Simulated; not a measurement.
# OsMgSr2O6, PBE +U: a self-consistent calculation at fixed positions

Program: an electronic-structure code (development build), plane waves with its own PAW datasets. The cell is a known structure type with other elements put in, at an estimated volume. It was generated, and needn't be a real material.

## Input

Lengths are in Å, energies in eV and positions fractional. Keys for the starting density, mixing and convergence are left out.

```yaml
crystal:
  lattice:
    - [0.0, 4.00118182, 4.00118182]
    - [4.00118182, 0.0, 4.00118182]
    - [4.00118182, 4.00118182, 0.0]
  atoms:
    - { symbol: Os, position: [0.0, 0.0, 0.0], spin: 2.0 }
    - { symbol: Mg, position: [0.5, 0.5, 0.5] }
    - { symbol: Sr, position: [0.25, 0.25, 0.25] }
    - { symbol: Sr, position: [0.75, 0.75, 0.75] }
    - { symbol: O, position: [0.762422466, 0.237577534, 0.237577534] }
    - { symbol: O, position: [0.237577534, 0.762422466, 0.762422466] }
    - { symbol: O, position: [0.237577534, 0.762422466, 0.237577534] }
    - { symbol: O, position: [0.762422466, 0.237577534, 0.762422466] }
    - { symbol: O, position: [0.237577534, 0.237577534, 0.762422466] }
    - { symbol: O, position: [0.762422466, 0.762422466, 0.237577534] }
kpoints:
  mp_grid: { grid: [4, 4, 4], shift: [0.0, 0.0, 0.0] }
magnetization:
  spin_polarized: true
scf:
  occupations: { method: fermi_dirac, width: 0.026 }
hamiltonian:
  pseudopotentials: { kind: paw }
  xc: pbe
  hubbard:
    projectors: all-electron-ortho-atomic
    sites: [{ species: Os, l: d, u_eff: 2.79 }]
basis:
  ecutwfc: 420
```

## Result

- Free energy: -23805.7475 eV per cell, -2380.5748 eV per atom (its zero depends on the PAW datasets)
- Energy extrapolated to zero smearing: -23805.7435 eV per cell
- Valence electrons: 82
- k-points at the start of the run: 8
- Spin: collinear
- Total spin moment of the cell: about 2.0 μB

Electrons near each atom are the smooth valence density's integral over a sphere (radii in Å: Os 1.40, Mg 1.40, Sr 1.40, O 0.95). The spheres may overlap, only waves up to 11 Å⁻¹ are summed, and the values aren't ionic charges. The spin moments are the program's own, from other spheres that don't overlap.

| Atom | Electrons | Spin moment, μB |
|---|---|---|
| Os 1 | 16.03 | 0.92 |
| Mg 2 | 9.55 | 0.00 |
| Sr 3 | 8.00 | 0.01 |
| Sr 4 | 8.00 | 0.01 |
| O 5 | 5.74 | 0.05 |
| O 6 | 5.74 | 0.05 |
| O 7 | 5.74 | 0.05 |
| O 8 | 5.74 | 0.05 |
| O 9 | 5.74 | 0.05 |
| O 10 | 5.74 | 0.05 |

Eigenvalues of the Hubbard occupation matrices (spin up; spin down):

- Os 1 5d: 0.48 0.48 0.86 0.86 0.86; 0.42 0.42 0.42 0.45 0.45

Long-wave Fourier components of the smooth valence density, as its integral over the cell times exp(-iG·r), in electrons:

| h k l | d, Å | Re | Im |
|---|---|---|---|
| 0 0 1 | 4.620 | 6.24 | 0.00 |
| 0 1 0 | 4.620 | 6.24 | 0.00 |
| 1 0 0 | 4.620 | 6.24 | 0.00 |
| 1 1 1 | 4.620 | 6.24 | 0.00 |
| 0 1 1 | 4.001 | 17.2 | 0.00 |
| 1 0 1 | 4.001 | 17.2 | 0.00 |
| 1 1 0 | 4.001 | 17.2 | 0.00 |
| 0 1 -1 | 2.829 | 15.3 | 0.00 |
| 1 0 -1 | 2.829 | 15.3 | 0.00 |
| 1 1 2 | 2.829 | 15.3 | 0.00 |
| 1 -1 0 | 2.829 | 15.3 | 0.00 |
| 1 2 1 | 2.829 | 15.3 | 0.00 |
| 2 1 1 | 2.829 | 15.3 | 0.00 |
| 0 1 2 | 2.413 | -0.13 | 0.00 |

This state isn't known to be the ground state.
